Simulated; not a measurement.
# In2Ag2Se4, Hartree-Fock: a self-consistent calculation at fixed positions

Program: an electronic-structure code (development build), plane waves with its own PAW datasets. The cell is a known structure type with other elements put in, then strained and with its atoms displaced. It was generated, and needn't be a real material.

## Input

Lengths are in Å, energies in eV and positions fractional. Keys for the starting density, mixing and convergence are left out.

```yaml
crystal:
  lattice:
    - [0.089512, 6.166894, -0.010798]
    - [6.155539, 0.089512, -0.045426]
    - [3.165809, 3.138492, -6.054256]
  atoms:
    - { symbol: In, position: [0.527353, 0.466358, 0.017677] }
    - { symbol: In, position: [0.262594, 0.761716, 0.473503] }
    - { symbol: Ag, position: [0.022418, 0.020084, 0.99149] }
    - { symbol: Ag, position: [0.770268, 0.264188, 0.497842] }
    - { symbol: Se, position: [0.384372, 0.375411, 0.738201] }
    - { symbol: Se, position: [0.596701, 0.108748, 0.244544] }
    - { symbol: Se, position: [0.845446, 0.828797, 0.779574] }
    - { symbol: Se, position: [0.14683, 0.601509, 0.253149] }
kpoints:
  mp_grid: { grid: [2, 2, 2], shift: [0, 0, 0] }
magnetization:
  spin_polarized: false
scf:
  occupations: { method: fermi_dirac, width: 0.0101 }
hamiltonian:
  pseudopotentials: { kind: paw }
  xc: hf
basis:
  ecutwfc: 420
```

## Result

The hybrid ran on the mesh above. Its free energy and density were then corrected to a 4×4×3 mesh, by adding the change that a PBE run showed between the two meshes.

- Free energy: -47869.6709 eV per cell, -5983.7089 eV per atom (its zero depends on the PAW datasets)
- Valence electrons: 128
- k-points at the start of the run: 8
- Spin: not polarised

Electrons near each atom are the smooth valence density's integral over a sphere (radii in Å: In 1.40, Ag 1.40, Se 1.40). The spheres may overlap, only waves up to 11 Å⁻¹ are summed, and the values aren't ionic charges.

| Atom | Electrons |
|---|---|
| In 1 | 11.53 |
| In 2 | 11.34 |
| Ag 3 | 18.02 |
| Ag 4 | 18.06 |
| Se 5 | 15.12 |
| Se 6 | 15.35 |
| Se 7 | 15.13 |
| Se 8 | 15.15 |

Long-wave Fourier components of the smooth valence density, as the integral over the cell of the density times exp(-iG·r), in electrons:

| h k l | d, Å | Re | Im |
|---|---|---|---|
| 0 0 1 | 6.026 | 1.88 | -2.49 |
| 0 1 1 | 5.513 | 8.15 | 3.42 |
| 1 0 1 | 5.495 | 0.01 | -0.83 |
| 1 0 0 | 5.481 | 1.66 | 4.50 |
| 0 1 0 | 5.448 | 1.72 | -8.33 |
| 1 1 1 | 4.420 | -0.13 | -1.00 |
| 1 -1 0 | 4.293 | -0.19 | -2.54 |
| 1 1 2 | 3.586 | 50.8 | -52.6 |
| 1 1 0 | 3.542 | 35.9 | 38.8 |
| 1 -1 -1 | 3.510 | 41.2 | -52.8 |
| 1 -1 1 | 3.483 | 49.0 | 44.2 |
| 0 1 2 | 3.386 | 0.24 | -4.84 |
| 1 0 2 | 3.370 | 10.9 | 14.5 |
| 1 0 -1 | 3.361 | 11.2 | -5.42 |

This state isn't known to be the ground state.
